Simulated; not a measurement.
# O4TbBi2Br, r2SCAN: a self-consistent calculation at fixed positions

Program: an electronic-structure code (development build), plane waves with its own PAW datasets. The cell is a known structure type with other elements put in, then strained and with its atoms displaced. It was generated, and needn't be a real material.

## Input

Lengths are in Å, energies in eV and positions fractional. Keys for the starting density, mixing and convergence are left out.

```yaml
crystal:
  lattice:
    - [3.882516, -0.016005, -0.030355]
    - [-0.016005, 3.886144, -0.009188]
    - [-0.074254, -0.022476, 9.450713]
  atoms:
    - { symbol: O, position: [0.513188, 0.990796, 0.859253] }
    - { symbol: O, position: [0.995274, 0.491319, 0.857303] }
    - { symbol: O, position: [0.517829, 0.998413, 0.146783] }
    - { symbol: O, position: [0.994307, 0.490324, 0.141947] }
    - { symbol: Tb, position: [0.991236, 0.002616, 0.996251] }
    - { symbol: Bi, position: [0.500639, 0.485917, 0.743854] }
    - { symbol: Bi, position: [0.50567, 0.513143, 0.247024] }
    - { symbol: Br, position: [0.993599, 0.977528, 0.494266] }
kpoints:
  mp_grid: { grid: [5, 5, 2], shift: [0.5, 0.5, 0.0] }
magnetization:
  spin_polarized: false
scf:
  occupations: { method: fermi_dirac }
  lower_state_search: standard
hamiltonian:
  pseudopotentials: { kind: paw }
  xc: r2scan
total_charge: -2
basis:
  ecutwfc: 500
```

## Result

- Free energy: -39822.9752 eV per cell, -4977.8719 eV per atom (its zero depends on the PAW datasets)
- Energy extrapolated to zero smearing: -39822.8751 eV per cell
- Valence electrons: 82
- k-points at the start of the run: 26
- Spin: not polarised

Electrons near each atom are the smooth valence density's integral over a sphere (radii in Å: O 0.95, Tb 1.40, Bi 1.40, Br 1.40). The spheres may overlap, only waves up to 11 Å⁻¹ are summed, and the values aren't ionic charges.

| Atom | Electrons |
|---|---|
| O 1 | 5.80 |
| O 2 | 5.79 |
| O 3 | 5.82 |
| O 4 | 5.81 |
| Tb 5 | 17.14 |
| Bi 6 | 13.00 |
| Bi 7 | 13.09 |
| Br 8 | 6.21 |

Long-wave Fourier components of the smooth valence density, as its integral over the cell times exp(-iG·r), in electrons:

| h k l | d, Å | Re | Im |
|---|---|---|---|
| 0 0 1 | 9.450 | 25.7 | 0.06 |
| 0 0 2 | 4.725 | -6.93 | -0.11 |
| 0 1 0 | 3.886 | -1.76 | 0.05 |
| 1 0 0 | 3.882 | -1.78 | 2.65 |
| 1 0 -1 | 3.611 | 9.31 | 1.08 |
| 0 1 -1 | 3.600 | 8.22 | -0.91 |
| 0 1 1 | 3.588 | 11.0 | -0.81 |
| 1 0 1 | 3.571 | 10.1 | 1.67 |
| 0 0 3 | 3.150 | -7.34 | 0.98 |
| 1 0 -2 | 3.023 | 30.6 | -1.38 |
| 0 1 -2 | 3.009 | 30.5 | -1.40 |
| 0 1 2 | 2.994 | 29.7 | 2.04 |
| 1 0 2 | 2.977 | 30.3 | 1.72 |
| 1 -1 0 | 2.758 | 10.6 | 1.56 |

This state isn't known to be the ground state.
